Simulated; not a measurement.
# Na4O8Ga4, PBE: a self-consistent calculation at fixed positions

Program: an electronic-structure code (development build), plane waves with its own PAW datasets. The cell is a slab in vacuum. It was generated, and needn't be a real material.

## Input

Lengths are in Å, energies in eV and positions fractional. Keys for the starting density, mixing and convergence are left out.

```yaml
crystal:
  lattice:
    - [7.301245, 0.0, 0.0]
    - [0.107955, 5.266066, 0.0]
    - [0.0, 0.0, 21.63851249]
  atoms:
    - { symbol: Na, position: [0.846142, 0.035953, 0.58532126] }
    - { symbol: Na, position: [0.164799, 0.505074, 0.54897915] }
    - { symbol: Na, position: [0.379721, 0.524762, 0.42385272] }
    - { symbol: Na, position: [0.622618, 0.026449, 0.45006398] }
    - { symbol: O, position: [0.143131, 0.069186, 0.53681335] }
    - { symbol: O, position: [0.816142, 0.591906, 0.59124506] }
    - { symbol: O, position: [0.706193, 0.612741, 0.48349835] }
    - { symbol: O, position: [0.331224, 0.082971, 0.40589872] }
    - { symbol: O, position: [0.934144, 0.177141, 0.43820349] }
    - { symbol: O, position: [0.084296, 0.654321, 0.46495721] }
    - { symbol: O, position: [0.438383, 0.677133, 0.5770049] }
    - { symbol: O, position: [0.571298, 0.132905, 0.55557724] }
    - { symbol: Ga, position: [0.150285, 0.020645, 0.45935009] }
    - { symbol: Ga, position: [0.861348, 0.499701, 0.43091219] }
    - { symbol: Ga, position: [0.646163, 0.520012, 0.55929789] }
    - { symbol: Ga, position: [0.398045, 0.042223, 0.59410128] }
kpoints:
  mp_grid: { grid: [3, 4, 1], shift: [0.0, 0.5, 0.0] }
magnetization:
  spin_polarized: false
scf:
  occupations: { method: fermi_dirac }
hamiltonian:
  pseudopotentials: { kind: paw }
  xc: pbe
basis:
  ecutwfc: 420
efield:
  axis: 3
  dipole_correction: true
```

## Result

- Free energy: -25614.6610 eV per cell, -1600.9163 eV per atom (its zero depends on the PAW datasets)
- Energy extrapolated to zero smearing: -25614.6102 eV per cell
- Valence electrons: 136
- k-points at the start of the run: 6
- Spin: not polarised

Electrons near each atom are the smooth valence density's integral over a sphere (radii in Å: Na 1.40, O 0.95, Ga 1.40). The spheres may overlap, only waves up to 11 Å⁻¹ are summed, and the values aren't ionic charges.

| Atom | Electrons |
|---|---|
| Na 1 | 8.37 |
| Na 2 | 8.52 |
| Na 3 | 8.24 |
| Na 4 | 8.36 |
| O 5 | 5.70 |
| O 6 | 5.93 |
| O 7 | 5.82 |
| O 8 | 5.60 |
| O 9 | 5.73 |
| O 10 | 5.63 |
| O 11 | 5.71 |
| O 12 | 5.83 |
| Ga 13 | 13.68 |
| Ga 14 | 13.19 |
| Ga 15 | 14.91 |
| Ga 16 | 13.02 |

Long-wave Fourier components of the smooth valence density, as its integral over the cell times exp(-iG·r), in electrons:

| h k l | d, Å | Re | Im |
|---|---|---|---|
| 0 0 1 | 21.639 | -123 | 5.49 |
| 0 0 2 | 10.819 | 89.4 | -8.21 |
| 1 0 0 | 7.300 | -3.73 | 2.45 |
| 0 0 3 | 7.213 | -43.8 | 6.61 |
| 1 0 1 | 6.917 | -2.19 | -10.4 |
| 1 0 -1 | 6.917 | 6.22 | 5.74 |
| 1 0 2 | 6.051 | 9.18 | 16.2 |
| 1 0 -2 | 6.051 | -4.35 | -12.5 |
| 0 0 4 | 5.410 | -1.51 | -1.01 |
| 0 1 0 | 5.266 | 0.98 | -2.42 |
| 1 0 3 | 5.131 | -14.4 | -18.5 |
| 1 0 -3 | 5.131 | -1.01 | 16.9 |
| 0 1 1 | 5.117 | -2.78 | 4.21 |
| 0 1 -1 | 5.117 | 2.47 | -0.49 |

This state isn't known to be the ground state.
